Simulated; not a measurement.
# CuC2N2S2, r2SCAN +U: a self-consistent calculation at fixed positions

Program: an electronic-structure code (development build), plane waves with its own PAW datasets. The cell matches entry 1559345 of the Crystallography Open Database, at 1.008 times its volume per atom.

## Input

Lengths are in Å, energies in eV and positions fractional. Keys for the starting density, mixing and convergence are left out.

```yaml
crystal:
  lattice:
    - [3.92676988, 0.0, 0.0]
    - [-2.26166607, 5.20155921, 0.0]
    - [0.52268889, 1.10814057, 5.95980657]
  atoms:
    - { symbol: Cu, position: [0.0, 0.0, 0.0] }
    - { symbol: C, position: [0.73998, 0.51547, 0.78756] }
    - { symbol: C, position: [0.26002, 0.48453, 0.21244] }
    - { symbol: "N", position: [0.12878, 0.28463, 0.15861] }
    - { symbol: "N", position: [0.87122, 0.71537, 0.84139] }
    - { symbol: S, position: [0.54961, 0.22294, 0.71543] }
    - { symbol: S, position: [0.45039, 0.77706, 0.28457] }
kpoints:
  mp_grid: { grid: [5, 4, 3], shift: [0.5, 0.5, 0.0] }
magnetization:
  spin_polarized: true
scf:
  occupations: { method: fermi_dirac, width: 0.1221 }
hamiltonian:
  pseudopotentials: { kind: paw }
  xc: r2scan
  hubbard:
    projectors: all-electron-ortho-atomic
    sites: [{ species: Cu, l: d, u: 6.4, j: 0.9 }]
basis:
  ecutwfc: 500
```

## Result

- Free energy: -9713.1526 eV per cell, -1387.5932 eV per atom (its zero depends on the PAW datasets)
- Energy extrapolated to zero smearing: -9713.1494 eV per cell
- Valence electrons: 49
- k-points at the start of the run: 30
- Spin: collinear
- Total spin moment of the cell: about 1.0 μB

Electrons near each atom are the smooth valence density's integral over a sphere (radii in Å: Cu 1.40, C 1.06, N 1.02, S 1.32). The spheres may overlap, only waves up to 11 Å⁻¹ are summed, and the values aren't ionic charges. The spin moments are the program's own, from other spheres that don't overlap.

| Atom | Electrons | Spin moment, μB |
|---|---|---|
| Cu 1 | 18.78 | 0.57 |
| C 2 | 4.88 | 0.00 |
| C 3 | 4.88 | 0.00 |
| N 4 | 5.44 | 0.04 |
| N 5 | 5.44 | 0.04 |
| S 6 | 5.61 | 0.05 |
| S 7 | 5.61 | 0.05 |

Eigenvalues of the Hubbard occupation matrices (spin up; spin down):

- Cu 1 3d: 0.98 0.99 0.99 1.00 1.00; 0.48 0.99 0.99 0.99 1.00

Long-wave Fourier components of the smooth valence density, as the integral over the cell of the density times exp(-iG·r), in electrons:

| h k l | d, Å | Re | Im |
|---|---|---|---|
| 0 0 1 | 5.960 | 21.9 | 0.00 |
| 0 1 0 | 5.114 | 10.3 | 0.00 |
| 0 1 1 | 4.288 | 14.1 | 0.00 |
| 1 -1 0 | 3.739 | 17.7 | 0.00 |
| 0 1 -1 | 3.572 | 13.5 | 0.00 |
| 1 0 0 | 3.559 | 14.1 | 0.00 |
| 1 0 1 | 3.284 | 7.98 | 0.00 |
| 1 -1 1 | 3.206 | 31.9 | 0.00 |
| 1 -1 -1 | 3.129 | 3.49 | 0.00 |
| 0 0 2 | 2.980 | 3.24 | 0.00 |
| 1 0 -1 | 2.869 | 27.0 | 0.00 |
| 0 1 2 | 2.808 | 9.78 | 0.00 |
| 1 -2 0 | 2.667 | 10.3 | 0.00 |
| 0 2 0 | 2.557 | 7.83 | 0.00 |

This state isn't known to be the ground state.
